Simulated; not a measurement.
# SrPdSn3, PBE: a self-consistent calculation at fixed positions

Program: an electronic-structure code (development build), plane waves with its own PAW datasets. The cell is strained, with displaced atoms. It was generated, and needn't be a real material.

## Input

Lengths are in Å, energies in eV and positions fractional. Keys for the starting density, mixing and convergence are left out.

```yaml
crystal:
  lattice:
    - [0.001759, 5.003469, -0.046513]
    - [4.58006, 0.001759, -0.101578]
    - [2.409983, 2.557138, -6.121224]
  atoms:
    - { symbol: Sr, position: [0.991913, 0.071457, 0.009266] }
    - { symbol: Pd, position: [0.709913, 0.692504, 0.713124] }
    - { symbol: Sn, position: [0.75428, 0.217873, 0.490088] }
    - { symbol: Sn, position: [0.217085, 0.706771, 0.564348] }
    - { symbol: Sn, position: [0.452762, 0.392948, 0.190147] }
kpoints:
  mp_grid: { grid: [4, 4, 3], shift: [0.5, 0.5, 0.5] }
magnetization:
  spin_polarized: false
scf:
  occupations: { method: fermi_dirac }
  lower_state_search: "off"
hamiltonian:
  pseudopotentials: { kind: paw }
  xc: pbe
basis:
  ecutwfc: 420
```

## Result

- Free energy: -28590.7575 eV per cell, -5718.1515 eV per atom (its zero depends on the PAW datasets)
- Energy extrapolated to zero smearing: -28590.7185 eV per cell
- Valence electrons: 70
- k-points at the start of the run: 24
- Spin: not polarised

Electrons near each atom are the smooth valence density's integral over a sphere (radii in Å: Sr 1.40, Pd 1.40, Sn 1.40). The spheres may overlap, only waves up to 11 Å⁻¹ are summed, and the values aren't ionic charges.

| Atom | Electrons |
|---|---|
| Sr 1 | 8.01 |
| Pd 2 | 17.58 |
| Sn 3 | 12.40 |
| Sn 4 | 12.35 |
| Sn 5 | 12.25 |

Long-wave Fourier components of the smooth valence density, as its integral over the cell times exp(-iG·r), in electrons:

| h k l | d, Å | Re | Im |
|---|---|---|---|
| 0 0 1 | 6.042 | -14.4 | 8.00 |
| 1 0 1 | 4.653 | -10.7 | 1.32 |
| 1 0 0 | 4.593 | -4.80 | 11.8 |
| 0 1 1 | 4.341 | -19.7 | -6.30 |
| 0 1 0 | 4.222 | -8.21 | 4.04 |
| 1 1 1 | 3.377 | 5.20 | -15.5 |
| 1 -1 0 | 3.377 | 7.82 | 0.46 |
| 1 0 2 | 3.166 | 11.4 | -0.63 |
| 1 0 -1 | 3.110 | 10.5 | -9.14 |
| 0 1 2 | 3.089 | 20.9 | -3.08 |
| 0 0 2 | 3.021 | 1.83 | -16.3 |
| 1 1 2 | 3.004 | 26.3 | -0.31 |
| 1 -1 -1 | 2.971 | 20.8 | -2.27 |
| 0 1 -1 | 2.963 | 21.9 | -6.36 |

This state isn't known to be the ground state.
